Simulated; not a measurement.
# Ga2, a composed functional: a self-consistent calculation at fixed positions

Program: an electronic-structure code (development build), plane waves with its own PAW datasets. The cell is a known structure type with other elements put in, at an estimated volume. It was generated, and needn't be a real material.

## Input

Lengths are in Å, energies in eV and positions fractional. Keys for the starting density, mixing and convergence are left out.

```yaml
crystal:
  lattice:
    - [0.0, 0.0, 2.843311]
    - [2.605512, -2.605512, 1.421655]
    - [2.605512, 2.605512, -1.421655]
  atoms:
    - { symbol: Ga, position: [0.125, 0.75, 0.25] }
    - { symbol: Ga, position: [0.875, 0.25, 0.75] }
kpoints:
  mp_grid: { grid: [7, 5, 5], shift: [0.0, 0.0, 0.0] }
magnetization:
  spin_polarized: false
scf:
  occupations: { method: tetrahedron }
  lower_state_search: "off"
hamiltonian:
  pseudopotentials: { kind: paw }
  xc: { exchange: r2scan, correlation: pbesol }
basis:
  ecutwfc: 500
```

## Result

- Free energy: -7590.3576 eV per cell, -3795.1788 eV per atom (its zero depends on the PAW datasets)
- Valence electrons: 26
- k-points at the start of the run: 54
- Spin: not polarised

Electrons near each atom are the smooth valence density's integral over a sphere (radii in Å: Ga 1.40). The spheres may overlap, only waves up to 11 Å⁻¹ are summed, and the values aren't ionic charges.

| Atom | Electrons |
|---|---|
| Ga 1 | 11.86 |
| Ga 2 | 11.86 |

Long-wave Fourier components of the smooth valence density, as its integral over the cell times exp(-iG·r), in electrons:

| h k l | d, Å | Re | Im |
|---|---|---|---|
| 0 1 1 | 2.606 | 16.6 | 0.00 |
| 0 1 -1 | 2.606 | -16.6 | 0.00 |
| 1 0 0 | 2.496 | 11.5 | 0.00 |
| 1 0 -1 | 2.496 | 11.5 | 0.00 |
| 1 1 0 | 2.496 | 11.5 | 0.00 |
| 1 1 -1 | 2.496 | -11.5 | 0.00 |
| 0 0 2 | 1.842 | -12.9 | 0.00 |
| 0 2 0 | 1.842 | -12.9 | 0.00 |
| 1 0 1 | 1.802 | -8.99 | 0.00 |
| 1 0 -2 | 1.802 | -8.99 | 0.00 |
| 1 1 1 | 1.802 | 8.99 | 0.00 |
| 1 -1 0 | 1.802 | -8.99 | 0.00 |
| 1 -1 -1 | 1.802 | 8.99 | 0.00 |
| 1 2 0 | 1.802 | -8.99 | 0.00 |

This state isn't known to be the ground state.
